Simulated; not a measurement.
# SeP, r2SCAN: a self-consistent calculation at fixed positions

Program: an electronic-structure code (development build), plane waves with its own PAW datasets. The system is an isolated atom, molecule or cluster in a periodic box.

## Input

Lengths are in Å, energies in eV and positions fractional. Keys for the starting density, mixing and convergence are left out.

```yaml
crystal:
  lattice:
    - [9.980026, 0.0, 0.0]
    - [0.0, 10.24481, 0.0]
    - [0.0, 0.0, 10.706453]
  atoms:
    - { symbol: Se, position: [0.468208523, 0.56792505, 0.556391814] }
    - { symbol: P, position: [0.531791477, 0.43207495, 0.443608186], spin: 1.0 }
kpoints:
  mp_grid: { grid: [1, 1, 1], shift: [0.0, 0.0, 0.0] }
magnetization:
  spin_polarized: true
scf:
  occupations: { method: fermi_dirac, width: 0.0132 }
hamiltonian:
  pseudopotentials: { kind: paw }
  xc: r2scan
basis:
  ecutwfc: 500
```

## Result

- Free energy: -6235.2015 eV per cell, -3117.6008 eV per atom (its zero depends on the PAW datasets)
- Energy extrapolated to zero smearing: -6235.2015 eV per cell
- Valence electrons: 21
- k-points at the start of the run: 1
- Spin: collinear
- Total spin moment of the cell: about 1.0 μB

Electrons near each atom are the smooth valence density's integral over a sphere (radii in Å: Se 1.40, P 1.39). The spheres may overlap, only waves up to 11 Å⁻¹ are summed, and the values aren't ionic charges. The spin moments are the program's own, from other spheres that don't overlap.

| Atom | Electrons | Spin moment, μB |
|---|---|---|
| Se 1 | 15.20 | 0.09 |
| P 2 | 4.58 | 0.20 |

Long-wave Fourier components of the smooth valence density, as its integral over the cell times exp(-iG·r), in electrons:

| h k l | d, Å | Re | Im |
|---|---|---|---|
| 0 0 1 | 10.707 | -18.8 | 3.76 |
| 0 1 0 | 10.245 | -18.1 | 4.48 |
| 1 0 0 | 9.980 | -19.5 | -2.14 |
| 0 1 1 | 7.402 | 13.5 | -7.52 |
| 0 1 -1 | 7.402 | 18.9 | -0.77 |
| 1 0 1 | 7.300 | 18.8 | -1.63 |
| 1 0 -1 | 7.300 | 16.1 | 5.61 |
| 1 1 0 | 7.149 | 18.4 | -2.39 |
| 1 -1 0 | 7.149 | 15.3 | 6.23 |
| 1 1 1 | 5.945 | -15.1 | 5.74 |
| 1 1 -1 | 5.945 | -17.8 | -1.33 |
| 1 -1 1 | 5.945 | -17.4 | -2.81 |
| 1 -1 -1 | 5.945 | -10.1 | -8.73 |
| 0 0 2 | 5.353 | 13.3 | -6.74 |

This state isn't known to be the ground state.
